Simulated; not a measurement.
# K2F2, r2SCAN: a self-consistent calculation at fixed positions

Program: an electronic-structure code (development build), plane waves with its own PAW datasets. The cell is strained, with displaced atoms. It was generated, and needn't be a real material.

## Input

Lengths are in Å, energies in eV and positions fractional. Keys for the starting density, mixing and convergence are left out.

```yaml
crystal:
  lattice:
    - [-2.647531, 0.001642, 2.648573]
    - [2.646952, 0.00579, 2.647993]
    - [0.004148, 5.282981, 0.007432]
  atoms:
    - { symbol: K, position: [0.983217, 0.003193, 0.995819] }
    - { symbol: K, position: [0.494619, 0.511601, 0.49491] }
    - { symbol: F, position: [0.014627, 0.011704, 0.496052] }
    - { symbol: F, position: [0.495567, 0.496245, 0.005299] }
kpoints:
  mp_grid: { grid: [5, 5, 4], shift: [0.0, 0.0, 0.5] }
magnetization:
  spin_polarized: false
scf:
  occupations: { method: fermi_dirac, width: 0.029 }
  lower_state_search: "off"
hamiltonian:
  pseudopotentials: { kind: paw }
  xc: r2scan
basis:
  ecutwfc: 500
```

## Result

- Free energy: -4710.3682 eV per cell, -1177.5920 eV per atom (its zero depends on the PAW datasets)
- Energy extrapolated to zero smearing: -4710.3682 eV per cell
- Valence electrons: 32
- k-points at the start of the run: 50
- Spin: not polarised

Electrons near each atom are the smooth valence density's integral over a sphere (radii in Å: K 1.40, F 0.96). The spheres may overlap, only waves up to 11 Å⁻¹ are summed, and the values aren't ionic charges.

| Atom | Electrons |
|---|---|
| K 1 | 7.87 |
| K 2 | 7.88 |
| F 3 | 6.72 |
| F 4 | 6.72 |

Long-wave Fourier components of the smooth valence density, as its integral over the cell times exp(-iG·r), in electrons:

| h k l | d, Å | Re | Im |
|---|---|---|---|
| 0 0 1 | 5.283 | 0.00 | -0.43 |
| 1 0 0 | 3.745 | -0.05 | -0.31 |
| 0 1 0 | 3.744 | 0.00 | -0.28 |
| 0 1 1 | 3.059 | -1.00 | 0.15 |
| 1 0 1 | 3.056 | -1.05 | 1.42 |
| 1 0 -1 | 3.054 | -0.98 | 0.73 |
| 0 1 -1 | 3.050 | -1.01 | -0.54 |
| 1 1 0 | 2.648 | 19.3 | -0.39 |
| 1 -1 0 | 2.647 | 19.3 | 0.96 |
| 0 0 2 | 2.642 | 19.3 | 0.43 |
| 1 1 1 | 2.370 | 0.02 | 1.22 |
| 1 -1 -1 | 2.368 | -0.01 | 0.47 |
| 1 -1 1 | 2.365 | -0.01 | -0.11 |
| 1 1 -1 | 2.365 | 0.07 | 1.80 |

This state isn't known to be the ground state.
